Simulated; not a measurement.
# Hg2Pd4O8, r2SCAN: a self-consistent calculation at fixed positions

Program: an electronic-structure code (development build), plane waves with its own PAW datasets. The cell is a known structure type with other elements put in, then strained and with its atoms displaced. It was generated, and needn't be a real material.

## Input

Lengths are in Å, energies in eV and positions fractional. Keys for the starting density, mixing and convergence are left out.

```yaml
crystal:
  lattice:
    - [-0.006762, 4.48166, 4.393397]
    - [4.378577, -0.024118, 4.410753]
    - [4.333067, 4.453506, 0.021392]
  atoms:
    - { symbol: Hg, position: [0.963727, 0.019824, 0.026677] }
    - { symbol: Hg, position: [0.236247, 0.290002, 0.251774] }
    - { symbol: Pd, position: [0.644571, 0.604907, 0.638177] }
    - { symbol: Pd, position: [0.130903, 0.631318, 0.586707] }
    - { symbol: Pd, position: [0.634898, 0.616356, 0.137525] }
    - { symbol: Pd, position: [0.632638, 0.114167, 0.629783] }
    - { symbol: O, position: [0.383409, 0.426136, 0.391173] }
    - { symbol: O, position: [0.471209, 0.852961, 0.826179] }
    - { symbol: O, position: [0.388346, 0.355057, 0.846576] }
    - { symbol: O, position: [0.85888, 0.433185, 0.854657] }
    - { symbol: O, position: [0.805996, 0.401581, 0.412644] }
    - { symbol: O, position: [0.903044, 0.813865, 0.834622] }
    - { symbol: O, position: [0.39641, 0.775426, 0.401983] }
    - { symbol: O, position: [0.85968, 0.87359, 0.39682] }
kpoints:
  mp_grid: { grid: [4, 4, 4], shift: [0.0, 0.0, 0.5] }
magnetization:
  spin_polarized: false
scf:
  occupations: { method: fermi_dirac, width: 0.0907 }
  lower_state_search: "off"
hamiltonian:
  pseudopotentials: { kind: paw }
  xc: r2scan
basis:
  ecutwfc: 500
```

## Result

- Free energy: -60127.9263 eV per cell, -4294.8519 eV per atom (its zero depends on the PAW datasets)
- Energy extrapolated to zero smearing: -60127.8134 eV per cell
- Valence electrons: 160
- k-points at the start of the run: 32
- Spin: not polarised

Electrons near each atom are the smooth valence density's integral over a sphere (radii in Å: Hg 1.40, Pd 1.40, O 0.95). The spheres may overlap, only waves up to 11 Å⁻¹ are summed, and the values aren't ionic charges.

| Atom | Electrons |
|---|---|
| Hg 1 | 18.85 |
| Hg 2 | 18.65 |
| Pd 3 | 17.92 |
| Pd 4 | 18.49 |
| Pd 5 | 17.93 |
| Pd 6 | 17.78 |
| O 7 | 5.84 |
| O 8 | 5.72 |
| O 9 | 5.63 |
| O 10 | 5.74 |
| O 11 | 5.76 |
| O 12 | 5.69 |
| O 13 | 5.77 |
| O 14 | 5.78 |

Long-wave Fourier components of the smooth valence density, as its integral over the cell times exp(-iG·r), in electrons:

| h k l | d, Å | Re | Im |
|---|---|---|---|
| 0 1 0 | 5.125 | -17.1 | 8.80 |
| 1 0 0 | 5.097 | -6.19 | 15.7 |
| 1 1 1 | 5.088 | -6.87 | -14.5 |
| 0 0 1 | 5.054 | -12.9 | 5.10 |
| 1 0 1 | 4.479 | -4.39 | -0.52 |
| 1 1 0 | 4.391 | 1.04 | 5.25 |
| 0 1 1 | 4.359 | 3.90 | -1.65 |
| 1 -1 0 | 3.143 | 26.7 | 5.56 |
| 2 1 1 | 3.137 | 28.2 | 3.11 |
| 0 1 -1 | 3.134 | 26.6 | -8.39 |
| 1 2 1 | 3.107 | 29.1 | -8.80 |
| 1 1 2 | 3.106 | 26.4 | 1.53 |
| 1 0 -1 | 3.080 | 27.5 | 7.75 |
| 1 -1 1 | 2.700 | 33.6 | -25.5 |

This state isn't known to be the ground state.
